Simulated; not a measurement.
# P7AlBa6, PBE: a self-consistent calculation at fixed positions

Program: an electronic-structure code (development build), plane waves with its own PAW datasets. The cell is a crystal's, with a point defect. It was generated, and needn't be a real material.

## Input

Lengths are in Å, energies in eV and positions fractional. Keys for the starting density, mixing and convergence are left out.

```yaml
crystal:
  lattice:
    - [-7.402615, 0.013286, 3.022796]
    - [-0.010978, 0.016063, 6.019082]
    - [-0.011941, 9.007634, 3.033356]
  atoms:
    - { symbol: P, position: [0.328328, 0.446802, 0.845025] }
    - { symbol: P, position: [0.692847, 0.597104, 0.155505] }
    - { symbol: P, position: [0.212847, 0.009757, 0.367024] }
    - { symbol: P, position: [0.811021, 0.543622, 0.6677] }
    - { symbol: P, position: [0.850638, 0.823694, 0.999618] }
    - { symbol: P, position: [0.13145, 0.681823, 0.97387] }
    - { symbol: P, position: [0.653387, 0.884749, 0.494702] }
    - { symbol: Al, position: [0.340054, 0.094199, 0.482993] }
    - { symbol: Ba, position: [0.472997, 0.21116, 0.13215] }
    - { symbol: Ba, position: [0.50078, 0.873068, 0.804339] }
    - { symbol: Ba, position: [0.998897, 0.91155, 0.655804] }
    - { symbol: Ba, position: [0.008611, 0.59437, 0.334009] }
    - { symbol: Ba, position: [0.029945, 0.243629, 0.015942] }
    - { symbol: Ba, position: [0.485168, 0.517355, 0.51164] }
kpoints:
  mp_grid: { grid: [3, 4, 2], shift: [0.0, 0.0, 0.0] }
magnetization:
  spin_polarized: false
scf:
  occupations: { method: fermi_dirac, width: 0.0302 }
hamiltonian:
  pseudopotentials: { kind: paw }
  xc: pbe
total_charge: -2
basis:
  ecutwfc: 420
```

## Result

- Free energy: -41516.1912 eV per cell, -2965.4422 eV per atom (its zero depends on the PAW datasets)
- Energy extrapolated to zero smearing: -41516.1834 eV per cell
- Valence electrons: 100
- k-points at the start of the run: 14
- Spin: not polarised

Electrons near each atom are the smooth valence density's integral over a sphere (radii in Å: P 1.39, Al 1.40, Ba 1.40). The spheres may overlap, only waves up to 11 Å⁻¹ are summed, and the values aren't ionic charges.

| Atom | Electrons |
|---|---|
| P 1 | 4.72 |
| P 2 | 4.50 |
| P 3 | 4.95 |
| P 4 | 4.63 |
| P 5 | 4.85 |
| P 6 | 4.99 |
| P 7 | 4.79 |
| Al 8 | 2.98 |
| Ba 9 | 7.51 |
| Ba 10 | 7.50 |
| Ba 11 | 7.49 |
| Ba 12 | 7.47 |
| Ba 13 | 7.48 |
| Ba 14 | 7.52 |

Long-wave Fourier components of the smooth valence density, as its integral over the cell times exp(-iG·r), in electrons:

| h k l | d, Å | Re | Im |
|---|---|---|---|
| 0 0 1 | 8.999 | 1.09 | 2.14 |
| 1 0 0 | 7.397 | 0.70 | -2.18 |
| 1 0 1 | 5.718 | 3.21 | -3.62 |
| 1 0 -1 | 5.710 | 5.47 | 0.60 |
| 1 1 1 | 5.340 | -3.91 | 9.38 |
| 0 1 1 | 5.326 | -8.15 | -3.26 |
| 1 1 0 | 5.324 | -9.05 | 2.40 |
| 0 1 0 | 5.313 | -2.05 | 9.36 |
| 0 0 2 | 4.500 | 7.95 | -2.41 |
| 1 1 2 | 4.098 | 5.45 | -4.02 |
| 0 1 2 | 4.090 | -6.99 | -5.07 |
| 1 1 -1 | 4.076 | -6.41 | -3.35 |
| 0 1 -1 | 4.072 | 7.30 | -11.2 |
| 1 0 2 | 3.847 | 10.6 | 0.17 |

This state isn't known to be the ground state.
